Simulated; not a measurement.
# Gd8Ge8, r2SCAN: a self-consistent calculation at fixed positions

Program: an electronic-structure code (development build), plane waves with its own PAW datasets. The cell is a known structure type with other elements put in, then strained and with its atoms displaced. It was generated, and needn't be a real material.

## Input

Lengths are in Å, energies in eV and positions fractional. Keys for the starting density, mixing and convergence are left out.

```yaml
crystal:
  lattice:
    - [7.304655, 3.443362, 0.152067]
    - [-0.114911, 7.116547, 0.135255]
    - [0.080251, 0.128545, 6.719886]
  atoms:
    - { symbol: Gd, position: [0.969953, 0.017757, 0.007197], spin: 7.0 }
    - { symbol: Gd, position: [0.98359, 0.026377, 0.522226], spin: 7.0 }
    - { symbol: Gd, position: [0.990132, 0.498292, 0.987527], spin: 7.0 }
    - { symbol: Gd, position: [0.990995, 0.498923, 0.519768], spin: 7.0 }
    - { symbol: Gd, position: [0.504164, 0.232711, 0.991637], spin: -7.0 }
    - { symbol: Gd, position: [0.511284, 0.262382, 0.513485], spin: -7.0 }
    - { symbol: Gd, position: [0.491078, 0.756244, 0.009458], spin: 7.0 }
    - { symbol: Gd, position: [0.506175, 0.753725, 0.449299], spin: 7.0 }
    - { symbol: Ge, position: [0.250951, 0.146364, 0.252701] }
    - { symbol: Ge, position: [0.264491, 0.096147, 0.760578] }
    - { symbol: Ge, position: [0.232619, 0.614874, 0.24061] }
    - { symbol: Ge, position: [0.237917, 0.651052, 0.760562] }
    - { symbol: Ge, position: [0.737183, 0.383441, 0.271289] }
    - { symbol: Ge, position: [0.755683, 0.380786, 0.770242] }
    - { symbol: Ge, position: [0.758564, 0.855505, 0.268792] }
    - { symbol: Ge, position: [0.745671, 0.884354, 0.729543] }
kpoints:
  mp_grid: { grid: [3, 3, 3], shift: [0.0, 0.5, 0.0] }
magnetization:
  spin_polarized: true
scf:
  occupations: { method: fermi_dirac }
hamiltonian:
  pseudopotentials: { kind: paw }
  xc: r2scan
basis:
  ecutwfc: 500
```

## Result

- Free energy: -109201.8908 eV per cell, -6825.1182 eV per atom (its zero depends on the PAW datasets)
- Energy extrapolated to zero smearing: -109201.7060 eV per cell
- Valence electrons: 256
- k-points at the start of the run: 14
- Spin: collinear

Electrons near each atom are the smooth valence density's integral over a sphere (radii in Å: Gd 1.40, Ge 1.40). The spheres may overlap, only waves up to 11 Å⁻¹ are summed, and the values aren't ionic charges. The spin moments are the program's own, from other spheres that don't overlap.

| Atom | Electrons | Spin moment, μB |
|---|---|---|
| Gd 1 | 15.80 | 7.16 |
| Gd 2 | 15.82 | 7.13 |
| Gd 3 | 15.83 | 7.14 |
| Gd 4 | 15.82 | 7.14 |
| Gd 5 | 15.81 | -7.16 |
| Gd 6 | 15.83 | -7.13 |
| Gd 7 | 15.83 | 7.10 |
| Gd 8 | 15.91 | 7.05 |
| Ge 9 | 12.98 | -0.02 |
| Ge 10 | 12.98 | -0.02 |
| Ge 11 | 12.92 | -0.02 |
| Ge 12 | 12.94 | -0.01 |
| Ge 13 | 13.12 | -0.04 |
| Ge 14 | 13.15 | -0.02 |
| Ge 15 | 13.10 | -0.03 |
| Ge 16 | 13.08 | -0.01 |

Long-wave Fourier components of the smooth valence density, as its integral over the cell times exp(-iG·r), in electrons:

| h k l | d, Å | Re | Im |
|---|---|---|---|
| 1 0 0 | 7.358 | 0.56 | 8.04 |
| 0 0 1 | 6.715 | -0.01 | 0.92 |
| 0 1 0 | 6.485 | 0.93 | -1.75 |
| 1 1 0 | 6.322 | -1.68 | -1.70 |
| 1 0 1 | 5.021 | -0.84 | 0.81 |
| 1 0 -1 | 4.901 | -0.20 | -12.4 |
| 0 1 1 | 4.723 | 5.14 | 4.59 |
| 1 1 1 | 4.710 | -2.25 | 2.79 |
| 0 1 -1 | 4.608 | -3.87 | -4.44 |
| 1 1 -1 | 4.503 | 3.16 | -3.24 |
| 1 -1 0 | 4.100 | -5.54 | 0.89 |
| 2 1 0 | 3.978 | 1.06 | 4.27 |
| 2 0 0 | 3.679 | 9.84 | 5.65 |
| 1 2 0 | 3.555 | 10.4 | -2.42 |

This state isn't known to be the ground state.
